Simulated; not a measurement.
# ZrCs2Cl6Br, r2SCAN: a self-consistent calculation at fixed positions

Program: an electronic-structure code (development build), plane waves with its own PAW datasets. The cell is a crystal's, with a point defect. It was generated, and needn't be a real material.

## Input

Lengths are in Å, energies in eV and positions fractional. Keys for the starting density, mixing and convergence are left out.

```yaml
crystal:
  lattice:
    - [0.430623, 5.398194, 5.318654]
    - [5.833236, 0.173628, 5.57565]
    - [5.840637, 5.662591, 0.166226]
  atoms:
    - { symbol: Zr, position: [0.98586, 0.004939, 0.011819] }
    - { symbol: Cs, position: [0.244987, 0.240705, 0.259373] }
    - { symbol: Cs, position: [0.75355, 0.744398, 0.747899] }
    - { symbol: Cl, position: [0.769833, 0.24159, 0.222722] }
    - { symbol: Cl, position: [0.230227, 0.772879, 0.227346] }
    - { symbol: Cl, position: [0.2472, 0.760945, 0.764821] }
    - { symbol: Cl, position: [0.766729, 0.238749, 0.760611] }
    - { symbol: Cl, position: [0.221198, 0.246803, 0.772951] }
    - { symbol: Cl, position: [0.768478, 0.768412, 0.22973] }
    - { symbol: Br, position: [0.420213, 0.488907, 0.63369] }
kpoints:
  mp_grid: { grid: [3, 3, 3], shift: [0.0, 0.5, 0.0] }
magnetization:
  spin_polarized: false
scf:
  occupations: { method: cold, width: 0.0409 }
  lower_state_search: "off"
hamiltonian:
  pseudopotentials: { kind: paw }
  xc: r2scan
basis:
  ecutwfc: 500
```

## Result

- Free energy: -24877.5738 eV per cell, -2487.7574 eV per atom (its zero depends on the PAW datasets)
- Energy extrapolated to zero smearing: -24877.5742 eV per cell
- Valence electrons: 79
- k-points at the start of the run: 14
- Spin: not polarised

Electrons near each atom are the smooth valence density's integral over a sphere (radii in Å: Zr 1.40, Cs 1.40, Cl 1.28, Br 1.40). The spheres may overlap, only waves up to 11 Å⁻¹ are summed, and the values aren't ionic charges.

| Atom | Electrons |
|---|---|
| Zr 1 | 9.79 |
| Cs 2 | 6.67 |
| Cs 3 | 6.67 |
| Cl 4 | 6.22 |
| Cl 5 | 6.24 |
| Cl 6 | 6.25 |
| Cl 7 | 6.25 |
| Cl 8 | 6.27 |
| Cl 9 | 6.25 |
| Br 10 | 6.13 |

Long-wave Fourier components of the smooth valence density, as its integral over the cell times exp(-iG·r), in electrons:

| h k l | d, Å | Re | Im |
|---|---|---|---|
| 1 1 1 | 6.602 | 8.02 | 1.30 |
| 0 0 1 | 6.348 | 9.84 | 3.66 |
| 0 1 0 | 6.345 | 6.95 | -0.80 |
| 1 0 0 | 5.957 | 8.83 | -1.83 |
| 0 1 1 | 5.595 | 12.5 | -6.03 |
| 1 0 1 | 5.430 | 13.6 | -1.78 |
| 1 1 0 | 5.351 | 13.1 | 1.89 |
| 1 1 2 | 4.063 | 9.70 | -5.38 |
| 1 2 1 | 4.027 | 11.8 | 0.21 |
| 0 1 -1 | 3.853 | 9.67 | 4.68 |
| 2 1 1 | 3.772 | 10.9 | 0.79 |
| 1 -1 0 | 3.749 | 10.4 | 2.91 |
| 1 0 -1 | 3.725 | 7.95 | 5.34 |
| 1 2 2 | 3.501 | 2.98 | 2.39 |

This state isn't known to be the ground state.
